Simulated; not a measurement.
# GeSe4Cu2Hg, r2SCAN: a self-consistent calculation at fixed positions

Program: an electronic-structure code (development build), plane waves with its own PAW datasets. The cell is a known structure type with other elements put in, then strained and with its atoms displaced. It was generated, and needn't be a real material.

## Input

Lengths are in Å, energies in eV and positions fractional. Keys for the starting density, mixing and convergence are left out.

```yaml
crystal:
  lattice:
    - [0.03607, 5.58221, -0.003011]
    - [5.568097, 0.03607, 0.014746]
    - [2.787641, 2.81209, -5.476311]
  atoms:
    - { symbol: Ge, position: [0.508274, 0.489045, 0.006614] }
    - { symbol: Se, position: [0.401834, 0.405578, 0.711646] }
    - { symbol: Se, position: [0.620434, 0.121173, 0.268684] }
    - { symbol: Se, position: [0.865155, 0.869539, 0.728328] }
    - { symbol: Se, position: [0.115604, 0.607658, 0.264509] }
    - { symbol: Cu, position: [0.74932, 0.264146, 0.477253] }
    - { symbol: Cu, position: [0.249723, 0.746021, 0.493324] }
    - { symbol: Hg, position: [0.001996, 0.01285, 0.980663] }
kpoints:
  mp_grid: { grid: [4, 4, 4], shift: [0.0, 0.0, 0.5] }
magnetization:
  spin_polarized: false
scf:
  occupations: { method: fermi_dirac }
  lower_state_search: "off"
hamiltonian:
  pseudopotentials: { kind: paw }
  xc: r2scan
basis:
  ecutwfc: 500
```

## Result

- Free energy: -53307.4216 eV per cell, -6663.4277 eV per atom (its zero depends on the PAW datasets)
- Energy extrapolated to zero smearing: -53307.4158 eV per cell
- Valence electrons: 136
- k-points at the start of the run: 32
- Spin: not polarised

Electrons near each atom are the smooth valence density's integral over a sphere (radii in Å: Ge 1.40, Se 1.40, Cu 1.40, Hg 1.40). The spheres may overlap, only waves up to 11 Å⁻¹ are summed, and the values aren't ionic charges.

| Atom | Electrons |
|---|---|
| Ge 1 | 12.97 |
| Se 2 | 15.25 |
| Se 3 | 15.32 |
| Se 4 | 15.22 |
| Se 5 | 15.23 |
| Cu 6 | 18.94 |
| Cu 7 | 18.79 |
| Hg 8 | 18.78 |

Long-wave Fourier components of the smooth valence density, as its integral over the cell times exp(-iG·r), in electrons:

| h k l | d, Å | Re | Im |
|---|---|---|---|
| 0 0 1 | 5.482 | -13.6 | -1.98 |
| 1 0 1 | 4.977 | 5.92 | 1.12 |
| 0 1 0 | 4.975 | -0.02 | -0.60 |
| 1 0 0 | 4.972 | 2.89 | 3.02 |
| 0 1 1 | 4.954 | 2.88 | 0.20 |
| 1 1 1 | 3.968 | -6.05 | -3.15 |
| 1 -1 0 | 3.917 | -6.54 | -0.21 |
| 1 1 0 | 3.219 | 53.5 | 42.6 |
| 1 1 2 | 3.210 | 55.9 | -38.4 |
| 1 -1 1 | 3.194 | 50.3 | 49.2 |
| 1 -1 -1 | 3.180 | 51.0 | -47.9 |
| 0 1 -1 | 3.063 | 9.73 | -2.59 |
| 1 0 2 | 3.059 | -0.67 | 3.01 |
| 1 0 -1 | 3.056 | 4.62 | 0.48 |

This state isn't known to be the ground state.
